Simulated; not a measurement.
# InTlS2, a composed functional with spin-orbit coupling: a self-consistent calculation at fixed positions

Program: an electronic-structure code (development build), plane waves with its own PAW datasets. The cell is strained, with displaced atoms. It was generated, and needn't be a real material.

## Input

Lengths are in Å, energies in eV and positions fractional. Keys for the starting density, mixing and convergence are left out.

```yaml
crystal:
  lattice:
    - [0.02309, -1.965897, 3.228312]
    - [0.8888, -1.653993, -3.178261]
    - [7.591993, 0.030209, 0.072764]
  atoms:
    - { symbol: In, position: [0.520112, 0.049601, 0.510969] }
    - { symbol: Tl, position: [0.026032, 0.022925, 0.959295] }
    - { symbol: S, position: [0.651849, 0.452564, 0.692893] }
    - { symbol: S, position: [0.198528, 0.367505, 0.307612] }
kpoints:
  mp_grid: { grid: [3, 4, 2], shift: [0, 0, 0] }
magnetization:
  noncollinear: true
  spin_orbit: true
scf:
  occupations: { method: cold, width: 0.0255 }
hamiltonian:
  pseudopotentials: { kind: paw_fr }
  xc:
    exchange: hjs_pbesol
    correlation: pbesol
    exx: { coeff: 0.279, omega: 0.189 }
basis:
  ecutwfc: 420
```

## Result

The hybrid ran on the mesh above. Its free energy and density were then corrected to a 6×6×3 mesh, by adding the change that a PBEsol run showed between the two meshes.

- Free energy: -18679.9115 eV per cell, -4669.9779 eV per atom (its zero depends on the PAW datasets)
- Valence electrons: 38
- k-points at the start of the run: 14
- Spin: spinor wavefunctions, with every site's spin moment under 0.01 μB

Electrons near each atom are the smooth valence density's integral over a sphere (radii in Å: In 1.40, Tl 1.40, S 1.32). The spheres may overlap, only waves up to 11 Å⁻¹ are summed, and the values aren't ionic charges.

| Atom | Electrons |
|---|---|
| In 1 | 11.75 |
| Tl 2 | 11.25 |
| S 3 | 5.64 |
| S 4 | 5.36 |

Long-wave Fourier components of the smooth valence density, as the integral over the cell of the density times exp(-iG·r), in electrons:

| h k l | d, Å | Re | Im |
|---|---|---|---|
| 0 0 1 | 7.302 | -4.20 | 3.60 |
| 0 0 2 | 3.651 | 10.5 | 2.88 |
| 1 0 0 | 3.234 | -1.33 | -0.55 |
| 1 -1 0 | 3.205 | 2.03 | -1.84 |
| 0 1 1 | 3.158 | 0.51 | 4.02 |
| 1 0 1 | 3.138 | 10.4 | -3.07 |
| 1 -1 -1 | 3.093 | 8.72 | 0.55 |
| 0 1 0 | 3.073 | 9.86 | -6.24 |
| 1 0 -1 | 2.804 | 17.0 | -0.87 |
| 1 -1 1 | 2.799 | 16.6 | 2.00 |
| 0 1 2 | 2.751 | 15.5 | 1.42 |
| 1 0 2 | 2.627 | 1.98 | 5.22 |
| 0 1 -1 | 2.590 | 0.90 | 0.69 |
| 1 -1 -2 | 2.588 | 0.05 | -5.10 |

This state isn't known to be the ground state.
